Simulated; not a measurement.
# ZrCo2Li2Ge2, r2SCAN: a self-consistent calculation at fixed positions

Program: an electronic-structure code (development build), plane waves with its own PAW datasets. The cell is a known structure type with other elements put in, at an estimated volume. It was generated, and needn't be a real material.

## Input

Lengths are in Å, energies in eV and positions fractional. Keys for the starting density, mixing and convergence are left out.

```yaml
crystal:
  lattice:
    - [4.17832364, 0.0, 0.0]
    - [-2.08916231, 3.61853539, 0.0]
    - [0.0, -2.41235362, 7.90256389]
  atoms:
    - { symbol: Zr, position: [0.0, 0.0, 0.0] }
    - { symbol: Co, position: [0.86435, 0.7287, 0.59305] }
    - { symbol: Co, position: [0.13565, 0.2713, 0.40695] }
    - { symbol: Li, position: [0.4296, 0.8592, 0.2888] }
    - { symbol: Li, position: [0.5704, 0.1408, 0.7112] }
    - { symbol: Ge, position: [0.75706, 0.51412, 0.27118] }
    - { symbol: Ge, position: [0.24294, 0.48588, 0.72882] }
kpoints:
  mp_grid: { grid: [5, 5, 3], shift: [0.0, 0.0, 0.0] }
magnetization:
  spin_polarized: false
scf:
  occupations: { method: gaussian, width: 0.1783 }
  lower_state_search: "off"
hamiltonian:
  pseudopotentials: { kind: paw }
  xc: r2scan
basis:
  ecutwfc: 500
```

## Result

- Free energy: -23473.5507 eV per cell, -3353.3644 eV per atom (its zero depends on the PAW datasets)
- Energy extrapolated to zero smearing: -23473.4873 eV per cell
- Valence electrons: 80
- k-points at the start of the run: 24
- Spin: not polarised

Electrons near each atom are the smooth valence density's integral over a sphere (radii in Å: Zr 1.40, Co 1.39, Li 1.40, Ge 1.40). The spheres may overlap, only waves up to 11 Å⁻¹ are summed, and the values aren't ionic charges.

| Atom | Electrons |
|---|---|
| Zr 1 | 9.59 |
| Co 2 | 16.52 |
| Co 3 | 16.52 |
| Li 4 | 3.20 |
| Li 5 | 3.20 |
| Ge 6 | 13.10 |
| Ge 7 | 13.10 |

Long-wave Fourier components of the smooth valence density, as its integral over the cell times exp(-iG·r), in electrons:

| h k l | d, Å | Re | Im |
|---|---|---|---|
| 0 0 1 | 7.903 | -21.3 | 0.00 |
| 0 0 2 | 3.951 | -6.72 | 0.00 |
| 1 0 0 | 3.577 | 22.1 | 0.00 |
| 0 1 -1 | 3.577 | 22.1 | 0.00 |
| 1 -1 0 | 3.577 | 22.1 | 0.00 |
| 1 0 -1 | 3.461 | -15.1 | 0.00 |
| 1 -1 1 | 3.461 | -15.1 | 0.00 |
| 0 1 0 | 3.461 | -15.1 | 0.00 |
| 1 0 1 | 3.088 | -0.11 | 0.00 |
| 0 1 -2 | 3.088 | -0.11 | 0.00 |
| 1 -1 -1 | 3.088 | -0.11 | 0.00 |
| 1 0 -2 | 2.877 | 0.98 | 0.00 |
| 0 1 1 | 2.877 | 0.98 | 0.00 |
| 1 -1 2 | 2.877 | 0.98 | 0.00 |

This state isn't known to be the ground state.
